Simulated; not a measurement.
# PtTe6Zn, HSE06: a self-consistent calculation at fixed positions

Program: an electronic-structure code (development build), plane waves with its own PAW datasets. The cell is a known structure type with other elements put in, then strained and with its atoms displaced. It was generated, and needn't be a real material.

## Input

Lengths are in Å, energies in eV and positions fractional. Keys for the starting density, mixing and convergence are left out.

```yaml
crystal:
  lattice:
    - [3.566155, 5.926258, -0.053315]
    - [-3.255976, 5.747176, -0.17306]
    - [0.007375, -4.012044, 6.51305]
  atoms:
    - { symbol: Pt, position: [0.986681, 0.992779, 0.990399] }
    - { symbol: Te, position: [0.265871, 0.654775, 0.744713] }
    - { symbol: Te, position: [0.89979, 0.209154, 0.749916] }
    - { symbol: Te, position: [0.607891, 0.852538, 0.734618] }
    - { symbol: Te, position: [0.758639, 0.360072, 0.263618] }
    - { symbol: Te, position: [0.137227, 0.767975, 0.235691] }
    - { symbol: Te, position: [0.363538, 0.122272, 0.261488] }
    - { symbol: Zn, position: [0.496074, 0.507573, 0.534738] }
kpoints:
  mp_grid: { grid: [2, 2, 2], shift: [0, 0, 0] }
magnetization:
  spin_polarized: false
scf:
  occupations: { method: fermi_dirac }
hamiltonian:
  pseudopotentials: { kind: paw }
  xc: hse06
basis:
  ecutwfc: 420
```

## Result

The hybrid ran on the mesh above. Its free energy and density were then corrected to a 3×4×3 mesh, by adding the change that a PBE run showed between the two meshes.

- Free energy: -57746.6405 eV per cell, -7218.3301 eV per atom (its zero depends on the PAW datasets)
- Valence electrons: 126
- k-points at the start of the run: 8
- Spin: not polarised

Electrons near each atom are the smooth valence density's integral over a sphere (radii in Å: Pt 1.40, Te 1.40, Zn 1.40). The spheres may overlap, only waves up to 11 Å⁻¹ are summed, and the values aren't ionic charges.

| Atom | Electrons |
|---|---|
| Pt 1 | 17.26 |
| Te 2 | 14.08 |
| Te 3 | 14.01 |
| Te 4 | 14.07 |
| Te 5 | 13.94 |
| Te 6 | 14.02 |
| Te 7 | 13.96 |
| Zn 8 | 11.70 |

Long-wave Fourier components of the smooth valence density, as its integral over the cell times exp(-iG·r), in electrons:

| h k l | d, Å | Re | Im |
|---|---|---|---|
| 0 0 1 | 6.431 | 2.53 | 3.36 |
| 1 0 0 | 5.769 | 4.52 | -2.93 |
| 1 1 -1 | 5.641 | 4.34 | -1.00 |
| 0 1 0 | 5.434 | 11.1 | 3.63 |
| 1 0 -1 | 5.083 | 36.5 | 2.69 |
| 0 1 -1 | 5.050 | 39.0 | 1.59 |
| 1 1 0 | 4.903 | 40.6 | -6.09 |
| 1 1 -2 | 3.790 | 5.33 | 11.0 |
| 1 0 1 | 3.787 | 15.8 | -2.64 |
| 0 1 1 | 3.607 | 8.93 | 0.97 |
| 2 1 -1 | 3.455 | -7.87 | 2.75 |
| 1 -1 0 | 3.406 | -5.13 | 3.74 |
| 1 2 -1 | 3.299 | -5.66 | -1.53 |
| 0 1 -2 | 3.281 | -7.45 | -4.92 |

This state isn't known to be the ground state.
